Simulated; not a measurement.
# Pd4As4In4, RPBE: a self-consistent calculation at fixed positions

Program: an electronic-structure code (development build), plane waves with its own PAW datasets. The cell is a known structure type with other elements put in, at an estimated volume. It was generated, and needn't be a real material.

## Input

Lengths are in Å, energies in eV and positions fractional. Keys for the starting density, mixing and convergence are left out.

```yaml
crystal:
  lattice:
    - [6.166668, 0.0, 0.0]
    - [0.0, 6.166668, 0.0]
    - [0.0, 0.0, 6.166668]
  atoms:
    - { symbol: Pd, position: [0.9939, 0.9939, 0.9939] }
    - { symbol: Pd, position: [0.5061, 0.0061, 0.4939] }
    - { symbol: Pd, position: [0.4939, 0.5061, 0.0061] }
    - { symbol: Pd, position: [0.0061, 0.4939, 0.5061] }
    - { symbol: As, position: [0.61403, 0.61403, 0.61403] }
    - { symbol: As, position: [0.88597, 0.38597, 0.11403] }
    - { symbol: As, position: [0.11403, 0.88597, 0.38597] }
    - { symbol: As, position: [0.38597, 0.11403, 0.88597] }
    - { symbol: In, position: [0.3838, 0.3838, 0.3838] }
    - { symbol: In, position: [0.1162, 0.6162, 0.8838] }
    - { symbol: In, position: [0.8838, 0.1162, 0.6162] }
    - { symbol: In, position: [0.6162, 0.8838, 0.1162] }
kpoints:
  mp_grid: { grid: [3, 3, 3], shift: [0.0, 0.0, 0.0] }
magnetization:
  spin_polarized: false
scf:
  occupations: { method: fermi_dirac }
  lower_state_search: "off"
hamiltonian:
  pseudopotentials: { kind: paw }
  xc: rpbe
basis:
  ecutwfc: 420
```

## Result

- Free energy: -69794.4423 eV per cell, -5816.2035 eV per atom (its zero depends on the PAW datasets)
- Energy extrapolated to zero smearing: -69794.3333 eV per cell
- Valence electrons: 184
- k-points at the start of the run: 4
- Spin: not polarised

Electrons near each atom are the smooth valence density's integral over a sphere (radii in Å: Pd 1.40, As 1.40, In 1.40). The spheres may overlap, only waves up to 11 Å⁻¹ are summed, and the values aren't ionic charges.

| Atom | Electrons |
|---|---|
| Pd 1 | 17.54 |
| Pd 2 | 17.54 |
| Pd 3 | 17.54 |
| Pd 4 | 17.54 |
| As 5 | 14.03 |
| As 6 | 14.03 |
| As 7 | 14.03 |
| As 8 | 14.03 |
| In 9 | 11.71 |
| In 10 | 11.71 |
| In 11 | 11.71 |
| In 12 | 11.71 |

Long-wave Fourier components of the smooth valence density, as its integral over the cell times exp(-iG·r), in electrons:

| h k l | d, Å | Re | Im |
|---|---|---|---|
| 0 1 1 | 4.361 | 0.00 | -2.45 |
| 0 1 -1 | 4.361 | 0.00 | -2.45 |
| 1 0 1 | 4.361 | 0.00 | -2.45 |
| 1 0 -1 | 4.361 | 0.00 | 2.45 |
| 1 1 0 | 4.361 | 0.00 | -2.45 |
| 1 -1 0 | 4.361 | 0.00 | -2.45 |
| 1 1 1 | 3.560 | 19.0 | -2.34 |
| 1 1 -1 | 3.560 | 19.0 | 2.34 |
| 1 -1 1 | 3.560 | 19.0 | 2.34 |
| 1 -1 -1 | 3.560 | 19.0 | -2.34 |
| 0 0 2 | 3.083 | 56.6 | 0.00 |
| 0 2 0 | 3.083 | 56.6 | 0.00 |
| 2 0 0 | 3.083 | 56.6 | 0.00 |
| 0 1 2 | 2.758 | 0.00 | 10.9 |

This state isn't known to be the ground state.
